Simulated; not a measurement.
# Si4Mn2H4, PBE: a self-consistent calculation at fixed positions

Program: an electronic-structure code (development build), plane waves with its own PAW datasets. The cell is a known structure type with other elements put in, at an estimated volume. It was generated, and needn't be a real material.

## Input

Lengths are in Å, energies in eV and positions fractional. Keys for the starting density, mixing and convergence are left out.

```yaml
crystal:
  lattice:
    - [0.0, 3.457719, 0.0]
    - [4.39981, -1.72886, 0.0]
    - [-0.376528, 1.72886, -7.306232]
  atoms:
    - { symbol: Si, position: [0.3509, 0.265, 0.5632] }
    - { symbol: Si, position: [0.6491, 0.735, 0.4368] }
    - { symbol: Mn, position: [0.2727, 0.9178, 0.3724] }
    - { symbol: Mn, position: [0.7273, 0.0822, 0.6276] }
    - { symbol: H, position: [0.99825, 0.67044, 0.67394] }
    - { symbol: H, position: [0.00175, 0.32956, 0.32606] }
    - { symbol: H, position: [0.18904, 0.26976, 0.89168] }
    - { symbol: H, position: [0.81096, 0.73024, 0.10832] }
    - { symbol: Si, position: [0.497, 0.8706, 0.8766] }
    - { symbol: Si, position: [0.503, 0.1294, 0.1234] }
kpoints:
  mp_grid: { grid: [6, 4, 3], shift: [0.5, 0.5, 0.5] }
magnetization:
  spin_polarized: false
scf:
  occupations: { method: fermi_dirac }
  lower_state_search: "off"
hamiltonian:
  pseudopotentials: { kind: paw }
  xc: pbe
basis:
  ecutwfc: 420
```

## Result

- Free energy: -10390.0463 eV per cell, -1039.0046 eV per atom (its zero depends on the PAW datasets)
- Energy extrapolated to zero smearing: -10389.9447 eV per cell
- Valence electrons: 50
- k-points at the start of the run: 36
- Spin: not polarised

Electrons near each atom are the smooth valence density's integral over a sphere (radii in Å: Si 1.40, Mn 1.40, H 0.66). The spheres may overlap, only waves up to 11 Å⁻¹ are summed, and the values aren't ionic charges.

| Atom | Electrons |
|---|---|
| Si 1 | 4.92 |
| Si 2 | 4.92 |
| Mn 3 | 15.93 |
| Mn 4 | 15.93 |
| H 5 | 0.47 |
| H 6 | 0.47 |
| H 7 | 0.48 |
| H 8 | 0.48 |
| Si 9 | 3.55 |
| Si 10 | 3.55 |

Long-wave Fourier components of the smooth valence density, as its integral over the cell times exp(-iG·r), in electrons:

| h k l | d, Å | Re | Im |
|---|---|---|---|
| 0 0 1 | 7.306 | -20.3 | 0.00 |
| 0 1 0 | 4.394 | 23.5 | 0.00 |
| 0 1 -1 | 3.854 | -20.2 | 0.00 |
| 0 1 1 | 3.683 | -4.35 | 0.00 |
| 0 0 2 | 3.653 | 1.32 | 0.00 |
| 1 0 0 | 3.155 | -5.24 | 0.00 |
| 1 -1 1 | 3.155 | -5.24 | 0.00 |
| 1 -1 0 | 3.130 | -12.3 | 0.00 |
| 1 0 1 | 3.130 | -12.3 | 0.00 |
| 0 1 -2 | 2.883 | 10.4 | 0.00 |
| 0 1 2 | 2.741 | -10.3 | 0.00 |
| 1 0 -1 | 2.708 | 14.4 | 0.00 |
| 1 -1 2 | 2.708 | 14.4 | 0.00 |
| 1 0 2 | 2.662 | 18.2 | 0.00 |

This state isn't known to be the ground state.
